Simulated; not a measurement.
# W2La2O8, a composed functional: a self-consistent calculation at fixed positions

Program: an electronic-structure code (development build), plane waves with its own PAW datasets. The cell is a known structure type with other elements put in, at an estimated volume. It was generated, and needn't be a real material.

## Input

Lengths are in Å, energies in eV and positions fractional. Keys for the starting density, mixing and convergence are left out.

```yaml
crystal:
  lattice:
    - [5.195918, 0.0, 0.0]
    - [0.0, 6.25303, 0.0]
    - [-0.007587, 0.0, 5.430953]
  atoms:
    - { symbol: W, position: [0.0, 0.1808, 0.25] }
    - { symbol: W, position: [0.0, 0.8192, 0.75] }
    - { symbol: La, position: [0.5, 0.3215, 0.75] }
    - { symbol: La, position: [0.5, 0.6785, 0.25] }
    - { symbol: O, position: [0.2167, 0.1017, 0.5833] }
    - { symbol: O, position: [0.7833, 0.1017, 0.9167] }
    - { symbol: O, position: [0.7833, 0.8983, 0.4167] }
    - { symbol: O, position: [0.2167, 0.8983, 0.0833] }
    - { symbol: O, position: [0.2583, 0.39, 0.09] }
    - { symbol: O, position: [0.7417, 0.39, 0.41] }
    - { symbol: O, position: [0.7417, 0.61, 0.91] }
    - { symbol: O, position: [0.2583, 0.61, 0.59] }
kpoints:
  mp_grid: { grid: [4, 3, 4], shift: [0.0, 0.0, 0.5] }
magnetization:
  spin_polarized: false
scf:
  occupations: { method: fermi_dirac }
  lower_state_search: "off"
hamiltonian:
  pseudopotentials: { kind: paw }
  xc: { exchange: slater, correlation: vwn5 }
basis:
  ecutwfc: 420
```

## Result

- Free energy: -36863.3965 eV per cell, -3071.9497 eV per atom (its zero depends on the PAW datasets)
- Energy extrapolated to zero smearing: -36863.2191 eV per cell
- Valence electrons: 98
- k-points at the start of the run: 16
- Spin: not polarised

Electrons near each atom are the smooth valence density's integral over a sphere (radii in Å: W 1.40, La 1.40, O 0.95). The spheres may overlap, only waves up to 11 Å⁻¹ are summed, and the values aren't ionic charges.

| Atom | Electrons |
|---|---|
| W 1 | 12.09 |
| W 2 | 12.09 |
| La 3 | 8.54 |
| La 4 | 8.54 |
| O 5 | 5.61 |
| O 6 | 5.61 |
| O 7 | 5.61 |
| O 8 | 5.61 |
| O 9 | 5.64 |
| O 10 | 5.64 |
| O 11 | 5.64 |
| O 12 | 5.64 |

Long-wave Fourier components of the smooth valence density, as its integral over the cell times exp(-iG·r), in electrons:

| h k l | d, Å | Re | Im |
|---|---|---|---|
| 0 1 0 | 6.253 | 3.15 | 0.00 |
| 1 0 0 | 5.196 | 9.87 | 0.00 |
| 0 1 1 | 4.100 | -6.72 | 0.00 |
| 0 1 -1 | 4.100 | 6.72 | 0.00 |
| 1 1 0 | 3.996 | 17.1 | 0.00 |
| 1 -1 0 | 3.996 | 17.1 | 0.00 |
| 1 1 -1 | 3.220 | 19.9 | 0.00 |
| 1 -1 -1 | 3.220 | -19.9 | 0.00 |
| 1 1 1 | 3.217 | -21.2 | 0.00 |
| 1 -1 1 | 3.217 | 21.2 | 0.00 |
| 0 2 0 | 3.127 | -6.35 | 0.00 |
| 0 0 2 | 2.716 | -4.14 | 0.00 |
| 0 2 1 | 2.710 | 1.68 | 0.00 |
| 0 2 -1 | 2.710 | -1.68 | 0.00 |

This state isn't known to be the ground state.
